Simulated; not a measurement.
# F18Fe3Nb3, LDA: a self-consistent calculation at fixed positions

Program: an electronic-structure code (development build), plane waves with its own PAW datasets. The cell is a slab in vacuum. It was generated, and needn't be a real material.

## Input

Lengths are in Å, energies in eV and positions fractional. Keys for the starting density, mixing and convergence are left out.

```yaml
crystal:
  lattice:
    - [5.493315, 0.0, 0.0]
    - [2.810779, -4.794507, 0.0]
    - [0.0, 0.0, 24.284922]
  atoms:
    - { symbol: F, position: [0.132948, 0.295582, 0.024434] }
    - { symbol: F, position: [0.804538, 0.988229, 0.219364] }
    - { symbol: F, position: [0.478504, 0.659391, 0.412798] }
    - { symbol: F, position: [0.339318, 0.674374, 0.02605] }
    - { symbol: F, position: [0.998634, 0.349665, 0.222076] }
    - { symbol: F, position: [0.68854, 0.033649, 0.409391] }
    - { symbol: F, position: [0.69209, 0.144297, 0.026886] }
    - { symbol: F, position: [0.364853, 0.79839, 0.216382] }
    - { symbol: F, position: [0.075729, 0.463341, 0.416015] }
    - { symbol: F, position: [0.626775, 0.443421, 0.11545] }
    - { symbol: F, position: [0.304032, 0.141221, 0.312024] }
    - { symbol: F, position: [0.999961, 0.774672, 0.500184] }
    - { symbol: F, position: [0.461621, 0.051806, 0.11655] }
    - { symbol: F, position: [0.135643, 0.744073, 0.309645] }
    - { symbol: F, position: [0.827589, 0.379205, 0.49953] }
    - { symbol: F, position: [0.040673, 0.654047, 0.118224] }
    - { symbol: F, position: [0.779891, 0.27189, 0.305947] }
    - { symbol: F, position: [0.433045, 0.954997, 0.506181] }
    - { symbol: Fe, position: [0.722951, 0.707949, 0.167243] }
    - { symbol: Fe, position: [0.415555, 0.38145, 0.364356] }
    - { symbol: Fe, position: [0.06447, 0.080507, 0.553824] }
    - { symbol: Nb, position: [0.369597, 0.384318, 0.070429] }
    - { symbol: Nb, position: [0.071791, 0.043626, 0.265151] }
    - { symbol: Nb, position: [0.751464, 0.725581, 0.456124] }
kpoints:
  mp_grid: { grid: [4, 4, 1], shift: [0.0, 0.0, 0.0] }
magnetization:
  spin_polarized: false
scf:
  occupations: { method: cold, width: 0.1658 }
  lower_state_search: "off"
hamiltonian:
  pseudopotentials: { kind: paw }
  xc: lda
basis:
  ecutwfc: 420
```

## Result

- Free energy: -40874.7991 eV per cell, -1703.1166 eV per atom (its zero depends on the PAW datasets)
- Energy extrapolated to zero smearing: -40874.8240 eV per cell
- Valence electrons: 213
- k-points at the start of the run: 10
- Spin: not polarised

Electrons near each atom are the smooth valence density's integral over a sphere (radii in Å: F 0.96, Fe 1.40, Nb 1.40). The spheres may overlap, only waves up to 11 Å⁻¹ are summed, and the values aren't ionic charges.

| Atom | Electrons |
|---|---|
| F 1 | 6.63 |
| F 2 | 6.68 |
| F 3 | 6.68 |
| F 4 | 6.67 |
| F 5 | 6.74 |
| F 6 | 6.71 |
| F 7 | 6.66 |
| F 8 | 6.72 |
| F 9 | 6.72 |
| F 10 | 6.70 |
| F 11 | 6.69 |
| F 12 | 6.73 |
| F 13 | 6.68 |
| F 14 | 6.73 |
| F 15 | 6.69 |
| F 16 | 6.69 |
| F 17 | 6.80 |
| F 18 | 6.69 |
| Fe 19 | 15.25 |
| Fe 20 | 15.28 |
| Fe 21 | 15.12 |
| Nb 22 | 11.99 |
| Nb 23 | 12.73 |
| Nb 24 | 12.12 |

Long-wave Fourier components of the smooth valence density, as its integral over the cell times exp(-iG·r), in electrons:

| h k l | d, Å | Re | Im |
|---|---|---|---|
| 0 0 1 | 24.285 | -25.6 | -110 |
| 0 0 2 | 12.143 | 26.1 | -11.4 |
| 0 0 3 | 8.095 | -17.9 | -23.5 |
| 0 0 4 | 6.071 | 15.3 | -16.9 |
| 0 0 5 | 4.857 | -4.58 | -3.50 |
| 0 1 0 | 4.795 | 1.25 | -3.97 |
| 1 1 0 | 4.794 | -0.30 | -1.12 |
| 1 0 0 | 4.739 | 2.86 | -1.21 |
| 0 1 1 | 4.704 | -13.2 | 2.30 |
| 0 1 -1 | 4.704 | -16.9 | -9.83 |
| 1 1 1 | 4.703 | 3.91 | 17.1 |
| 1 1 -1 | 4.703 | -8.89 | 11.6 |
| 1 0 1 | 4.651 | -15.4 | 2.64 |
| 1 0 -1 | 4.651 | -20.6 | -10.8 |

This state isn't known to be the ground state.
